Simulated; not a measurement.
# SbMgCu, a composed functional: a self-consistent calculation at fixed positions

Program: an electronic-structure code (development build), plane waves with its own PAW datasets. The cell is strained, with displaced atoms. It was generated, and needn't be a real material.

## Input

Lengths are in Å, energies in eV and positions fractional. Keys for the starting density, mixing and convergence are left out.

```yaml
crystal:
  lattice:
    - [0.088446, 3.047247, 3.083857]
    - [3.082432, 0.04312, 3.129183]
    - [3.090379, 3.100521, 0.035172]
  atoms:
    - { symbol: Sb, position: [0.984358, 0.018096, 0.976175], spin: 0.0 }
    - { symbol: Mg, position: [0.503133, 0.477963, 0.484144], spin: 0.0 }
    - { symbol: Cu, position: [0.270171, 0.258795, 0.218594], spin: 1.0 }
kpoints:
  mp_grid: { grid: [3, 3, 3], shift: [0, 0, 0] }
magnetization:
  spin_polarized: true
scf:
  occupations: { method: fermi_dirac }
hamiltonian:
  pseudopotentials: { kind: paw }
  xc:
    exchange: pbe
    correlation: pbe
    exx: { coeff: 0.41, omega: 0.139 }
basis:
  ecutwfc: 420
```

## Result

The hybrid ran on the mesh above. Its free energy and density were then corrected to a 5×5×5 mesh, by adding the change that a PBE run showed between the two meshes.

- Free energy: -15040.6060 eV per cell, -5013.5353 eV per atom (its zero depends on the PAW datasets)
- Valence electrons: 44
- k-points at the start of the run: 14
- Spin: collinear, with every site's spin moment under 0.01 μB

Electrons near each atom are the smooth valence density's integral over a sphere (radii in Å: Sb 1.40, Mg 1.40, Cu 1.40). The spheres may overlap, only waves up to 11 Å⁻¹ are summed, and the values aren't ionic charges.

| Atom | Electrons |
|---|---|
| Sb 1 | 13.33 |
| Mg 2 | 8.95 |
| Cu 3 | 18.85 |

Long-wave Fourier components of the smooth valence density, as the integral over the cell of the density times exp(-iG·r), in electrons:

| h k l | d, Å | Re | Im |
|---|---|---|---|
| 1 1 1 | 3.599 | 2.53 | 15.5 |
| 0 0 1 | 3.544 | 5.60 | -14.6 |
| 0 1 0 | 3.531 | 1.72 | -17.8 |
| 1 0 0 | 3.462 | 0.48 | -14.3 |
| 1 1 0 | 3.088 | 1.61 | 3.41 |
| 1 0 1 | 3.051 | 1.10 | 1.73 |
| 0 1 1 | 3.040 | 1.27 | -0.08 |
| 1 2 1 | 2.196 | 24.4 | 1.77 |
| 1 1 2 | 2.189 | 23.9 | 6.28 |
| 0 1 -1 | 2.175 | 24.0 | -4.47 |
| 2 1 1 | 2.166 | 24.2 | 1.29 |
| 1 0 -1 | 2.139 | 23.6 | -4.87 |
| 1 -1 0 | 2.120 | 23.9 | -0.51 |
| 2 2 1 | 1.875 | -1.72 | -11.8 |

This state isn't known to be the ground state.
